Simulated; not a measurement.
# AgFeO2, r2SCAN +U: a self-consistent calculation at fixed positions

Program: an electronic-structure code (development build), plane waves with its own PAW datasets. The cell is a known structure type with other elements put in, then strained and with its atoms displaced. It was generated, and needn't be a real material.

## Input

Lengths are in Å, energies in eV and positions fractional. Keys for the starting density, mixing and convergence are left out.

```yaml
crystal:
  lattice:
    - [0.792479, -3.061872, 0.03666]
    - [0.0219, 1.674723, -2.829721]
    - [5.388514, 3.07233, -0.080705]
  atoms:
    - { symbol: Ag, position: [0.021969, 0.081948, 0.985635] }
    - { symbol: Fe, position: [0.457213, 0.453579, 0.516935], spin: 4.0 }
    - { symbol: O, position: [0.162113, 0.912364, 0.322065] }
    - { symbol: O, position: [0.920029, 0.109313, 0.659147] }
kpoints:
  mp_grid: { grid: [7, 6, 3], shift: [0.0, 0.5, 0.5] }
magnetization:
  spin_polarized: true
scf:
  occupations: { method: cold, width: 0.0159 }
hamiltonian:
  pseudopotentials: { kind: paw }
  xc: r2scan
  hubbard:
    projectors: atomic
    sites: [{ species: Fe, l: d, u_eff: 3.21 }]
    double_counting: amf
basis:
  ecutwfc: 500
```

## Result

- Free energy: -13225.9706 eV per cell, -3306.4927 eV per atom (its zero depends on the PAW datasets)
- Energy extrapolated to zero smearing: -13225.9706 eV per cell
- Valence electrons: 47
- k-points at the start of the run: 63
- Spin: collinear
- Total spin moment of the cell: about 1.0 μB

Electrons near each atom are the smooth valence density's integral over a sphere (radii in Å: Ag 1.40, Fe 1.40, O 0.95). The spheres may overlap, only waves up to 11 Å⁻¹ are summed, and the values aren't ionic charges. The spin moments are the program's own, from other spheres that don't overlap.

| Atom | Electrons | Spin moment, μB |
|---|---|---|
| Ag 1 | 18.31 | 0.02 |
| Fe 2 | 15.63 | 0.72 |
| O 3 | 5.64 | 0.03 |
| O 4 | 5.78 | 0.07 |

Eigenvalues of the Hubbard occupation matrices (spin up; spin down):

- Fe 2 3d: 0.26 0.34 0.99 1.00 1.00; 0.11 0.26 0.44 0.99 1.00

Long-wave Fourier components of the smooth valence density, as the integral over the cell of the density times exp(-iG·r), in electrons:

| h k l | d, Å | Re | Im |
|---|---|---|---|
| 0 0 1 | 5.905 | -2.89 | 2.65 |
| 0 0 2 | 2.952 | 18.6 | -0.60 |
| 0 1 0 | 2.806 | 7.06 | -9.49 |
| 1 -1 -1 | 2.761 | 6.96 | 0.82 |
| 0 1 1 | 2.714 | 21.9 | -2.84 |
| 1 0 0 | 2.705 | 7.18 | -5.93 |
| 1 -1 0 | 2.658 | 22.5 | 3.69 |
| 1 0 -1 | 2.615 | 22.4 | 0.58 |
| 0 1 -1 | 2.386 | 10.8 | -1.25 |
| 1 -1 -2 | 2.369 | 13.0 | 5.94 |
| 1 0 1 | 2.328 | 12.7 | 2.48 |
| 0 1 2 | 2.226 | -6.39 | -4.20 |
| 1 -1 1 | 2.186 | -6.90 | 6.27 |
| 1 0 -2 | 2.166 | -5.13 | -4.74 |

This state isn't known to be the ground state.
